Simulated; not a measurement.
# Na2Au2O4, RPBE: a self-consistent calculation at fixed positions

Program: an electronic-structure code (development build), plane waves with its own PAW datasets. The cell matches entry 8101055 of the Crystallography Open Database, at 1.043 times its volume per atom.

## Input

Lengths are in Å, energies in eV and positions fractional. Keys for the starting density, mixing and convergence are left out.

```yaml
crystal:
  lattice:
    - [3.950737, 0.0, 0.0]
    - [1.975369, -5.766985, 0.0]
    - [0.0, 0.0, -5.765464]
  atoms:
    - { symbol: Na, position: [0.312, 0.376, 0.75] }
    - { symbol: Na, position: [0.688, 0.624, 0.25] }
    - { symbol: Au, position: [0.984, 0.032, 0.75] }
    - { symbol: Au, position: [0.016, 0.968, 0.25] }
    - { symbol: O, position: [0.118, 0.764, 0.0] }
    - { symbol: O, position: [0.882, 0.236, 0.5] }
    - { symbol: O, position: [0.882, 0.236, 0.0] }
    - { symbol: O, position: [0.118, 0.764, 0.5] }
kpoints:
  mp_grid: { grid: [5, 3, 3], shift: [0.0, 0.0, 0.5] }
magnetization:
  spin_polarized: false
scf:
  occupations: { method: fermi_dirac, width: 0.0161 }
  lower_state_search: "off"
hamiltonian:
  pseudopotentials: { kind: paw }
  xc: rpbe
basis:
  ecutwfc: 420
```

## Result

- Free energy: -31576.4259 eV per cell, -3947.0532 eV per atom (its zero depends on the PAW datasets)
- Energy extrapolated to zero smearing: -31576.4259 eV per cell
- Valence electrons: 80
- k-points at the start of the run: 16
- Spin: not polarised

Electrons near each atom are the smooth valence density's integral over a sphere (radii in Å: Na 1.40, Au 1.40, O 0.95). The spheres may overlap, only waves up to 11 Å⁻¹ are summed, and the values aren't ionic charges.

| Atom | Electrons |
|---|---|
| Na 1 | 8.26 |
| Na 2 | 8.26 |
| Au 3 | 18.54 |
| Au 4 | 18.54 |
| O 5 | 5.70 |
| O 6 | 5.70 |
| O 7 | 5.70 |
| O 8 | 5.70 |

Long-wave Fourier components of the smooth valence density, as its integral over the cell times exp(-iG·r), in electrons:

| h k l | d, Å | Re | Im |
|---|---|---|---|
| 0 1 0 | 5.767 | 22.6 | 0.00 |
| 0 1 1 | 4.077 | 16.1 | 0.00 |
| 0 1 -1 | 4.077 | -16.1 | 0.00 |
| 1 0 0 | 3.738 | 36.1 | 0.00 |
| 1 1 0 | 3.738 | 36.1 | 0.00 |
| 1 0 1 | 3.136 | 10.1 | 0.00 |
| 1 0 -1 | 3.136 | -10.1 | 0.00 |
| 1 1 1 | 3.136 | -10.1 | 0.00 |
| 1 1 -1 | 3.136 | 10.1 | 0.00 |
| 0 2 0 | 2.884 | 3.49 | 0.00 |
| 0 0 2 | 2.883 | -18.0 | 0.00 |
| 1 2 0 | 2.755 | 21.9 | 0.00 |
| 1 -1 0 | 2.755 | 21.9 | 0.00 |
| 0 2 1 | 2.579 | -4.55 | 0.00 |

This state isn't known to be the ground state.
